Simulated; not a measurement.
# Ni4Zr2, a composed functional: a self-consistent calculation at fixed positions

Program: an electronic-structure code (development build), plane waves with its own PAW datasets. The cell is strained, with displaced atoms. It was generated, and needn't be a real material.

## Input

Lengths are in Å, energies in eV and positions fractional. Keys for the starting density, mixing and convergence are left out.

```yaml
crystal:
  lattice:
    - [-0.010043, 3.55972, 3.547562]
    - [3.370967, 0.084289, 3.45323]
    - [3.434992, 3.529413, 0.020264]
  atoms:
    - { symbol: Ni, position: [0.631336, 0.609779, 0.60978], spin: 2.0 }
    - { symbol: Ni, position: [0.125719, 0.631524, 0.613197], spin: -2.0 }
    - { symbol: Ni, position: [0.62579, 0.626015, 0.123447], spin: 2.0 }
    - { symbol: Ni, position: [0.627435, 0.123205, 0.632664], spin: -2.0 }
    - { symbol: Zr, position: [0.996832, 0.986604, 0.017222], spin: 0.0 }
    - { symbol: Zr, position: [0.250681, 0.264981, 0.249855], spin: 0.0 }
kpoints:
  mp_grid: { grid: [3, 3, 3], shift: [0, 0, 0] }
magnetization:
  spin_polarized: true
scf:
  occupations: { method: cold, width: 0.0271 }
hamiltonian:
  pseudopotentials: { kind: paw }
  xc:
    exchange: pbe
    correlation: pbe
    exx: { coeff: 0.112, omega: 0.28 }
basis:
  ecutwfc: 420
```

## Result

The hybrid ran on the mesh above. Its free energy and density were then corrected to a 5×5×5 mesh, by adding the change that a PBE run showed between the two meshes.

- Free energy: -31726.7289 eV per cell, -5287.7882 eV per atom (its zero depends on the PAW datasets)
- Valence electrons: 96
- k-points at the start of the run: 14
- Spin: collinear
- Total spin moment of the cell: about -0.1 μB

Electrons near each atom are the smooth valence density's integral over a sphere (radii in Å: Ni 1.38, Zr 1.40). The spheres may overlap, only waves up to 11 Å⁻¹ are summed, and the values aren't ionic charges. The spin moments are the program's own, from other spheres that don't overlap.

| Atom | Electrons | Spin moment, μB |
|---|---|---|
| Ni 1 | 18.04 | -0.08 |
| Ni 2 | 18.02 | -0.09 |
| Ni 3 | 18.02 | -0.09 |
| Ni 4 | 18.03 | -0.01 |
| Zr 5 | 10.05 | -0.16 |
| Zr 6 | 10.06 | -0.15 |

Long-wave Fourier components of the smooth valence density, as its integral over the cell times exp(-iG·r), in electrons:

| h k l | d, Å | Re | Im |
|---|---|---|---|
| 1 0 0 | 4.053 | -13.3 | 14.6 |
| 1 1 1 | 4.037 | -15.1 | -12.1 |
| 0 0 1 | 4.008 | -15.0 | 11.7 |
| 0 1 0 | 3.909 | -14.9 | 14.0 |
| 1 0 1 | 3.501 | -1.24 | -0.58 |
| 1 1 0 | 3.488 | 1.36 | 1.43 |
| 0 1 1 | 3.407 | 3.75 | 0.73 |
| 2 1 1 | 2.513 | 9.28 | -2.98 |
| 1 0 -1 | 2.464 | 8.88 | 0.45 |
| 1 1 2 | 2.462 | 9.18 | -3.99 |
| 0 1 -1 | 2.431 | 8.60 | -1.49 |
| 1 -1 0 | 2.422 | 8.59 | -1.63 |
| 1 2 1 | 2.411 | 8.95 | -3.17 |
| 2 1 2 | 2.130 | 21.9 | -16.0 |

This state isn't known to be the ground state.
